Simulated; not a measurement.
# Ce4Au4Pb2, a composed functional: a self-consistent calculation at fixed positions

Program: an electronic-structure code (development build), plane waves with its own PAW datasets. The cell is a known structure type with other elements put in, at an estimated volume. It was generated, and needn't be a real material.

## Input

Lengths are in Å, energies in eV and positions fractional. Keys for the starting density, mixing and convergence are left out.

```yaml
crystal:
  lattice:
    - [8.160497, 0.0, 0.0]
    - [0.0, 8.160497, 0.0]
    - [0.0, 0.0, 3.883698]
  atoms:
    - { symbol: Ce, position: [0.1733, 0.6733, 0.5] }
    - { symbol: Ce, position: [0.3267, 0.1733, 0.5] }
    - { symbol: Ce, position: [0.8267, 0.3267, 0.5] }
    - { symbol: Ce, position: [0.6733, 0.8267, 0.5] }
    - { symbol: Au, position: [0.62284, 0.12284, 0.0] }
    - { symbol: Au, position: [0.87716, 0.62284, 0.0] }
    - { symbol: Au, position: [0.37716, 0.87716, 0.0] }
    - { symbol: Au, position: [0.12284, 0.37716, 0.0] }
    - { symbol: Pb, position: [0.0, 0.0, 0.0] }
    - { symbol: Pb, position: [0.5, 0.5, 0.0] }
kpoints:
  mp_grid: { grid: [3, 3, 5], shift: [0.5, 0.5, 0.5] }
magnetization:
  spin_polarized: false
scf:
  occupations: { method: fermi_dirac, width: 0.0112 }
  lower_state_search: "off"
hamiltonian:
  pseudopotentials: { kind: paw }
  xc: { exchange: { rpw86: 0.38, b88: 0.62 }, correlation: pbe }
basis:
  ecutwfc: 420
```

## Result

- Free energy: -103210.2426 eV per cell, -10321.0243 eV per atom (its zero depends on the PAW datasets)
- Energy extrapolated to zero smearing: -103210.2382 eV per cell
- Valence electrons: 152
- k-points at the start of the run: 9
- Spin: not polarised

Electrons near each atom are the smooth valence density's integral over a sphere (radii in Å: Ce 1.40, Au 1.40, Pb 1.40). The spheres may overlap, only waves up to 11 Å⁻¹ are summed, and the values aren't ionic charges.

| Atom | Electrons |
|---|---|
| Ce 1 | 9.32 |
| Ce 2 | 9.32 |
| Ce 3 | 9.32 |
| Ce 4 | 9.32 |
| Au 5 | 17.94 |
| Au 6 | 17.94 |
| Au 7 | 17.94 |
| Au 8 | 17.94 |
| Pb 9 | 12.05 |
| Pb 10 | 12.05 |

Long-wave Fourier components of the smooth valence density, as its integral over the cell times exp(-iG·r), in electrons:

| h k l | d, Å | Re | Im |
|---|---|---|---|
| 1 1 0 | 5.770 | -18.6 | 0.00 |
| 1 -1 0 | 5.770 | -18.6 | 0.00 |
| 0 2 0 | 4.080 | 5.41 | 0.00 |
| 2 0 0 | 4.080 | 5.41 | 0.00 |
| 0 0 1 | 3.884 | 49.1 | 0.00 |
| 1 2 0 | 3.650 | 20.4 | 0.00 |
| 1 -2 0 | 3.650 | -20.4 | 0.00 |
| 2 1 0 | 3.650 | -20.4 | 0.00 |
| 2 -1 0 | 3.650 | 20.4 | 0.00 |
| 1 1 1 | 3.222 | -5.01 | 0.00 |
| 1 1 -1 | 3.222 | -5.01 | 0.00 |
| 1 -1 1 | 3.222 | -5.01 | 0.00 |
| 1 -1 -1 | 3.222 | -5.01 | 0.00 |
| 2 2 0 | 2.885 | 19.9 | 0.00 |

This state isn't known to be the ground state.
